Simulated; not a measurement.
# C3Br6Sc7, r2SCAN: a self-consistent calculation at fixed positions

Program: an electronic-structure code (development build), plane waves with its own PAW datasets. The cell is a known structure type with other elements put in, then strained and with its atoms displaced. It was generated, and needn't be a real material.

## Input

Lengths are in Å, energies in eV and positions fractional. Keys for the starting density, mixing and convergence are left out.

```yaml
crystal:
  lattice:
    - [3.95999, -0.01828, -0.027013]
    - [2.076703, -20.488254, -0.165069]
    - [0.02795, -0.029642, -4.118511]
  atoms:
    - { symbol: C, position: [0.06812, 0.872998, 0.984525] }
    - { symbol: C, position: [0.920904, 0.135471, 0.006429] }
    - { symbol: Br, position: [0.184428, 0.636005, 0.497463] }
    - { symbol: Br, position: [0.822731, 0.36127, 0.471798] }
    - { symbol: Sc, position: [0.551201, 0.866467, 0.513457] }
    - { symbol: Sc, position: [0.446078, 0.138732, 0.504184] }
    - { symbol: Br, position: [0.755032, 0.473105, 0.503164] }
    - { symbol: Br, position: [0.234059, 0.523257, 0.501621] }
    - { symbol: Br, position: [0.65046, 0.695963, 0.512728] }
    - { symbol: Br, position: [0.340672, 0.304286, 0.527018] }
    - { symbol: Sc, position: [0.015929, 0.998211, 0.001476] }
    - { symbol: Sc, position: [0.701817, 0.583631, 0.987784] }
    - { symbol: Sc, position: [0.308722, 0.414939, 0.973299] }
    - { symbol: Sc, position: [0.117232, 0.738297, 0.02191] }
    - { symbol: Sc, position: [0.869676, 0.262649, 0.994797] }
    - { symbol: C, position: [0.503103, 0.999851, 0.494803] }
kpoints:
  mp_grid: { grid: [5, 1, 5], shift: [0.0, 0.0, 0.5] }
magnetization:
  spin_polarized: false
scf:
  occupations: { method: fermi_dirac, width: 0.0924 }
  lower_state_search: "off"
hamiltonian:
  pseudopotentials: { kind: paw }
  xc: r2scan
basis:
  ecutwfc: 500
```

## Result

- Free energy: -32475.8967 eV per cell, -2029.7435 eV per atom (its zero depends on the PAW datasets)
- Energy extrapolated to zero smearing: -32475.7100 eV per cell
- Valence electrons: 131
- k-points at the start of the run: 13
- Spin: not polarised

Electrons near each atom are the smooth valence density's integral over a sphere (radii in Å: C 1.06, Br 1.40, Sc 1.40). The spheres may overlap, only waves up to 11 Å⁻¹ are summed, and the values aren't ionic charges.

| Atom | Electrons |
|---|---|
| C 1 | 3.25 |
| C 2 | 3.24 |
| Br 3 | 6.79 |
| Br 4 | 6.85 |
| Sc 5 | 9.09 |
| Sc 6 | 9.08 |
| Br 7 | 6.91 |
| Br 8 | 6.90 |
| Br 9 | 6.55 |
| Br 10 | 6.61 |
| Sc 11 | 9.08 |
| Sc 12 | 9.46 |
| Sc 13 | 9.48 |
| Sc 14 | 9.35 |
| Sc 15 | 9.40 |
| C 16 | 3.22 |

Long-wave Fourier components of the smooth valence density, as its integral over the cell times exp(-iG·r), in electrons:

| h k l | d, Å | Re | Im |
|---|---|---|---|
| 0 1 0 | 20.477 | -12.9 | -0.56 |
| 0 2 0 | 10.238 | 0.69 | 0.85 |
| 0 3 0 | 6.826 | 5.62 | 1.44 |
| 0 4 0 | 5.119 | -3.29 | 1.92 |
| 0 0 1 | 4.118 | 1.03 | 2.39 |
| 0 5 0 | 4.095 | -2.34 | 1.67 |
| 0 1 1 | 4.048 | 1.71 | -0.95 |
| 0 1 -1 | 4.026 | -0.15 | 1.12 |
| 1 1 0 | 3.945 | 3.42 | -0.15 |
| 1 0 0 | 3.938 | 0.89 | -0.18 |
| 0 2 1 | 3.840 | -2.98 | 1.04 |
| 1 2 0 | 3.812 | -0.44 | -1.07 |
| 0 2 -1 | 3.801 | -0.47 | -0.70 |
| 1 -1 0 | 3.793 | -1.21 | -1.31 |

This state isn't known to be the ground state.
